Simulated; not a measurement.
# Ni4Sb4Dy4, PBE: a self-consistent calculation at fixed positions

Program: an electronic-structure code (development build), plane waves with its own PAW datasets. The cell is disordered. It was generated, and needn't be a real material.

## Input

Lengths are in Å, energies in eV and positions fractional. Keys for the starting density, mixing and convergence are left out.

```yaml
crystal:
  lattice:
    - [7.020394, -0.023292, -1.068514]
    - [-0.357455, 6.919462, 0.730829]
    - [0.786095, -1.642872, 5.356264]
  atoms:
    - { symbol: Ni, position: [0.721829, 0.136933, 0.864888] }
    - { symbol: Ni, position: [0.031123, 0.190275, 0.641467] }
    - { symbol: Ni, position: [0.311651, 0.756508, 0.422627] }
    - { symbol: Ni, position: [0.004794, 0.677921, 0.609697] }
    - { symbol: Sb, position: [0.666787, 0.792965, 0.589065] }
    - { symbol: Sb, position: [0.628208, 0.454182, 0.160137] }
    - { symbol: Sb, position: [0.747934, 0.39261, 0.587369] }
    - { symbol: Sb, position: [0.23758, 0.007213, 0.889455] }
    - { symbol: Dy, position: [0.340766, 0.592398, 0.855289] }
    - { symbol: Dy, position: [0.38868, 0.16608, 0.391078] }
    - { symbol: Dy, position: [0.03291, 0.357373, 0.158628] }
    - { symbol: Dy, position: [0.911087, 0.804007, 0.114972] }
kpoints:
  mp_grid: { grid: [3, 3, 3], shift: [0.5, 0.5, 0.0] }
magnetization:
  spin_polarized: false
scf:
  occupations: { method: fermi_dirac }
  lower_state_search: "off"
hamiltonian:
  pseudopotentials: { kind: paw }
  xc: pbe
basis:
  ecutwfc: 420
```

## Result

- Free energy: -91706.4624 eV per cell, -7642.2052 eV per atom (its zero depends on the PAW datasets)
- Energy extrapolated to zero smearing: -91704.8620 eV per cell
- Valence electrons: 212
- k-points at the start of the run: 14
- Spin: not polarised

Electrons near each atom are the smooth valence density's integral over a sphere (radii in Å: Ni 1.38, Sb 1.40, Dy 1.40). The spheres may overlap, only waves up to 11 Å⁻¹ are summed, and the values aren't ionic charges.

| Atom | Electrons |
|---|---|
| Ni 1 | 17.53 |
| Ni 2 | 17.49 |
| Ni 3 | 17.39 |
| Ni 4 | 17.57 |
| Sb 5 | 13.26 |
| Sb 6 | 13.36 |
| Sb 7 | 13.36 |
| Sb 8 | 13.24 |
| Dy 9 | 17.94 |
| Dy 10 | 17.95 |
| Dy 11 | 17.97 |
| Dy 12 | 17.89 |

Long-wave Fourier components of the smooth valence density, as its integral over the cell times exp(-iG·r), in electrons:

| h k l | d, Å | Re | Im |
|---|---|---|---|
| 1 0 0 | 7.083 | 18.6 | -2.52 |
| 0 1 0 | 6.814 | -6.90 | 0.96 |
| 0 0 1 | 5.546 | -12.4 | 15.7 |
| 1 -1 0 | 5.097 | -11.7 | -6.08 |
| 0 1 -1 | 4.788 | 2.34 | -19.4 |
| 1 1 0 | 4.743 | 11.2 | -7.69 |
| 1 0 -1 | 4.406 | 11.2 | 1.11 |
| 1 0 1 | 4.329 | -0.59 | 13.2 |
| 1 -1 1 | 4.032 | -11.7 | 3.18 |
| 0 1 1 | 3.938 | -0.96 | 1.49 |
| 1 1 -1 | 3.904 | 16.9 | -4.73 |
| 2 0 0 | 3.541 | -5.87 | 11.7 |
| 1 -1 -1 | 3.525 | 30.3 | 17.9 |
| 0 2 0 | 3.407 | -39.4 | -17.8 |

This state isn't known to be the ground state.
